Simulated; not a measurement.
# Cl2O12N2, PBE: a self-consistent calculation at fixed positions

Program: an electronic-structure code (development build), plane waves with its own PAW datasets. The cell is disordered. It was generated, and needn't be a real material.

## Input

Lengths are in Å, energies in eV and positions fractional. Keys for the starting density, mixing and convergence are left out.

```yaml
crystal:
  lattice:
    - [6.197045, 1.167221, 0.27011]
    - [-0.390307, 6.762345, -0.236518]
    - [1.655236, -0.336644, 5.908306]
  atoms:
    - { symbol: Cl, position: [0.143812, 0.429544, 0.586892] }
    - { symbol: Cl, position: [0.624894, 0.842173, 0.760791] }
    - { symbol: O, position: [0.44257, 0.673789, 0.142198] }
    - { symbol: O, position: [0.187849, 0.783346, 0.812058] }
    - { symbol: O, position: [0.956926, 0.280147, 0.271719] }
    - { symbol: O, position: [0.127261, 0.145378, 0.871631] }
    - { symbol: "N", position: [0.76017, 0.053935, 0.093916] }
    - { symbol: "N", position: [0.907784, 0.109918, 0.607908] }
    - { symbol: O, position: [0.364161, 0.93086, 0.481929] }
    - { symbol: O, position: [0.092801, 0.543856, 0.0686] }
    - { symbol: O, position: [0.495003, 0.203503, 0.655183] }
    - { symbol: O, position: [0.068282, 0.769992, 0.408425] }
    - { symbol: O, position: [0.740377, 0.755328, 0.290014] }
    - { symbol: O, position: [0.579848, 0.456992, 0.37551] }
    - { symbol: O, position: [0.308654, 0.051148, 0.146982] }
    - { symbol: O, position: [0.694848, 0.446428, 0.767971] }
kpoints:
  mp_grid: { grid: [3, 3, 3], shift: [0.0, 0.5, 0.5] }
magnetization:
  spin_polarized: false
scf:
  occupations: { method: fermi_dirac }
  lower_state_search: "off"
hamiltonian:
  pseudopotentials: { kind: paw }
  xc: pbe
basis:
  ecutwfc: 420
```

## Result

- Free energy: -9659.9985 eV per cell, -603.7499 eV per atom (its zero depends on the PAW datasets)
- Energy extrapolated to zero smearing: -9659.5652 eV per cell
- Valence electrons: 96
- k-points at the start of the run: 14
- Spin: not polarised

Electrons near each atom are the smooth valence density's integral over a sphere (radii in Å: Cl 1.28, O 0.95, N 1.02). The spheres may overlap, only waves up to 11 Å⁻¹ are summed, and the values aren't ionic charges.

| Atom | Electrons |
|---|---|
| Cl 1 | 5.71 |
| Cl 2 | 5.71 |
| O 3 | 5.01 |
| O 4 | 5.04 |
| O 5 | 5.03 |
| O 6 | 5.03 |
| N 7 | 3.88 |
| N 8 | 3.90 |
| O 9 | 5.02 |
| O 10 | 5.02 |
| O 11 | 5.04 |
| O 12 | 5.03 |
| O 13 | 5.01 |
| O 14 | 5.02 |
| O 15 | 5.03 |
| O 16 | 5.05 |

Long-wave Fourier components of the smooth valence density, as its integral over the cell times exp(-iG·r), in electrons:

| h k l | d, Å | Re | Im |
|---|---|---|---|
| 0 1 0 | 6.648 | 3.26 | 3.13 |
| 1 0 0 | 5.947 | 0.94 | -4.64 |
| 0 0 1 | 5.805 | -5.05 | -1.20 |
| 1 0 1 | 5.011 | 4.17 | -4.46 |
| 1 1 0 | 4.849 | 0.75 | -9.41 |
| 0 1 -1 | 4.736 | -5.25 | -1.51 |
| 1 -1 0 | 4.108 | -4.46 | 0.34 |
| 0 1 1 | 4.082 | 7.63 | 4.70 |
| 1 1 1 | 4.022 | -4.80 | -1.52 |
| 1 -1 1 | 3.981 | 4.08 | 5.50 |
| 1 0 -1 | 3.626 | 0.85 | -1.36 |
| 1 1 -1 | 3.479 | 1.65 | -4.42 |
| 0 2 0 | 3.324 | -2.78 | -0.95 |
| 1 2 0 | 3.131 | -9.30 | -3.84 |

This state isn't known to be the ground state.
